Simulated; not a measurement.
# Se2TlNi2, PBE with spin-orbit coupling: a self-consistent calculation at fixed positions

Program: an electronic-structure code (development build), plane waves with its own PAW datasets. The cell is strained, with displaced atoms. It was generated, and needn't be a real material.

## Input

Lengths are in Å, energies in eV and positions fractional. Keys for the starting density, mixing and convergence are left out.

```yaml
crystal:
  lattice:
    - [-0.014442, 3.85629, 0.009842]
    - [3.889196, -0.014442, 0.014108]
    - [1.913041, 1.903948, -6.649656]
  atoms:
    - { symbol: Se, position: [0.370232, 0.336974, 0.300663] }
    - { symbol: Se, position: [0.66871, 0.621553, 0.698469] }
    - { symbol: Tl, position: [0.055801, 0.96362, 0.979079] }
    - { symbol: Ni, position: [0.704335, 0.238928, 0.510927], spin: 2, spin_axis: [0.26657, 0.2653, -0.92658] }
    - { symbol: Ni, position: [0.241212, 0.737115, 0.496498], spin: 2, spin_axis: [0.26657, 0.2653, -0.92658] }
kpoints:
  mp_grid: { grid: [5, 5, 3], shift: [0.5, 0.0, 0.5] }
magnetization:
  noncollinear: true
  spin_orbit: true
scf:
  occupations: { method: fermi_dirac }
hamiltonian:
  pseudopotentials: { kind: paw_fr }
  xc: pbe
basis:
  ecutwfc: 420
```

## Result

- Free energy: -34099.5347 eV per cell, -6819.9069 eV per atom (its zero depends on the PAW datasets)
- Energy extrapolated to zero smearing: -34099.4593 eV per cell
- Valence electrons: 81
- k-points at the start of the run: 75
- Spin: spinor wavefunctions, with every site's spin moment under 0.01 μB

Electrons near each atom are the smooth valence density's integral over a sphere (radii in Å: Se 1.40, Tl 1.40, Ni 1.38). The spheres may overlap, only waves up to 11 Å⁻¹ are summed, and the values aren't ionic charges.

| Atom | Electrons |
|---|---|
| Se 1 | 15.24 |
| Se 2 | 15.28 |
| Tl 3 | 11.16 |
| Ni 4 | 17.97 |
| Ni 5 | 17.89 |

Long-wave Fourier components of the smooth valence density, as the integral over the cell of the density times exp(-iG·r), in electrons:

| h k l | d, Å | Re | Im |
|---|---|---|---|
| 0 0 1 | 6.661 | -31.8 | 2.21 |
| 0 1 0 | 3.741 | -7.23 | -0.11 |
| 0 1 1 | 3.726 | -3.80 | 1.27 |
| 1 0 0 | 3.709 | -9.90 | -1.70 |
| 1 0 1 | 3.699 | -3.80 | 0.17 |
| 0 0 2 | 3.331 | 17.2 | 0.56 |
| 0 1 -1 | 2.936 | 25.5 | 3.10 |
| 1 0 -1 | 2.919 | 30.3 | -4.78 |
| 0 1 2 | 2.915 | 23.7 | 5.86 |
| 1 0 2 | 2.904 | 26.1 | -3.04 |
| 1 -1 0 | 2.749 | -0.67 | -11.0 |
| 1 1 1 | 2.728 | 1.30 | -5.46 |
| 1 -1 1 | 2.542 | 24.8 | 0.70 |
| 1 -1 -1 | 2.539 | 22.0 | 1.01 |

This state isn't known to be the ground state.
